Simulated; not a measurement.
# F6KVCs2, a composed functional: a self-consistent calculation at fixed positions

Program: an electronic-structure code (development build), plane waves with its own PAW datasets. The cell is strained, with displaced atoms. It was generated, and needn't be a real material.

## Input

Lengths are in Å, energies in eV and positions fractional. Keys for the starting density, mixing and convergence are left out.

```yaml
crystal:
  lattice:
    - [0.071961, 4.43967, 4.628927]
    - [4.622935, 0.034673, 4.666215]
    - [4.573647, 4.42767, 0.083961]
  atoms:
    - { symbol: F, position: [0.752917, 0.253674, 0.236847] }
    - { symbol: F, position: [0.191593, 0.799523, 0.225917] }
    - { symbol: F, position: [0.218778, 0.789478, 0.759966] }
    - { symbol: F, position: [0.763936, 0.275458, 0.767355] }
    - { symbol: F, position: [0.241136, 0.211017, 0.762286] }
    - { symbol: F, position: [0.814777, 0.73146, 0.221983] }
    - { symbol: K, position: [0.485257, 0.438628, 0.536403] }
    - { symbol: V, position: [0.01049, 0.994232, 0.026055] }
    - { symbol: Cs, position: [0.27881, 0.257503, 0.229794] }
    - { symbol: Cs, position: [0.756526, 0.788784, 0.707822] }
kpoints:
  mp_grid: { grid: [4, 4, 4], shift: [0.0, 0.5, 0.0] }
magnetization:
  spin_polarized: false
scf:
  occupations: { method: fermi_dirac }
  lower_state_search: "off"
hamiltonian:
  pseudopotentials: { kind: paw }
  xc: { exchange: { rpbe: 0.55, b88: 0.45 }, correlation: pbe }
basis:
  ecutwfc: 420
```

## Result

- Free energy: -20702.5788 eV per cell, -2070.2579 eV per atom (its zero depends on the PAW datasets)
- Energy extrapolated to zero smearing: -20702.4015 eV per cell
- Valence electrons: 82
- k-points at the start of the run: 32
- Spin: not polarised

Electrons near each atom are the smooth valence density's integral over a sphere (radii in Å: F 0.96, K 1.40, V 1.40, Cs 1.40). The spheres may overlap, only waves up to 11 Å⁻¹ are summed, and the values aren't ionic charges.

| Atom | Electrons |
|---|---|
| F 1 | 6.71 |
| F 2 | 6.80 |
| F 3 | 6.67 |
| F 4 | 6.69 |
| F 5 | 6.73 |
| F 6 | 6.67 |
| K 7 | 8.07 |
| V 8 | 12.73 |
| Cs 9 | 6.72 |
| Cs 10 | 6.72 |

Long-wave Fourier components of the smooth valence density, as its integral over the cell times exp(-iG·r), in electrons:

| h k l | d, Å | Re | Im |
|---|---|---|---|
| 1 1 1 | 5.298 | 11.0 | -3.84 |
| 0 1 0 | 5.243 | 8.47 | -2.84 |
| 1 0 0 | 5.190 | 10.0 | -1.10 |
| 0 0 1 | 5.172 | 7.08 | -0.01 |
| 1 1 0 | 4.604 | 18.9 | 3.66 |
| 0 1 1 | 4.561 | 18.4 | 1.00 |
| 1 0 1 | 4.416 | 19.7 | -6.30 |
| 1 2 1 | 3.284 | 8.52 | -3.71 |
| 2 1 1 | 3.204 | 11.1 | -0.29 |
| 1 0 -1 | 3.198 | 9.65 | 3.33 |
| 1 1 2 | 3.180 | 9.64 | 0.08 |
| 0 1 -1 | 3.171 | 8.37 | 2.27 |
| 1 -1 0 | 3.165 | 9.76 | -12.6 |
| 2 2 1 | 2.793 | 4.51 | -5.95 |

This state isn't known to be the ground state.
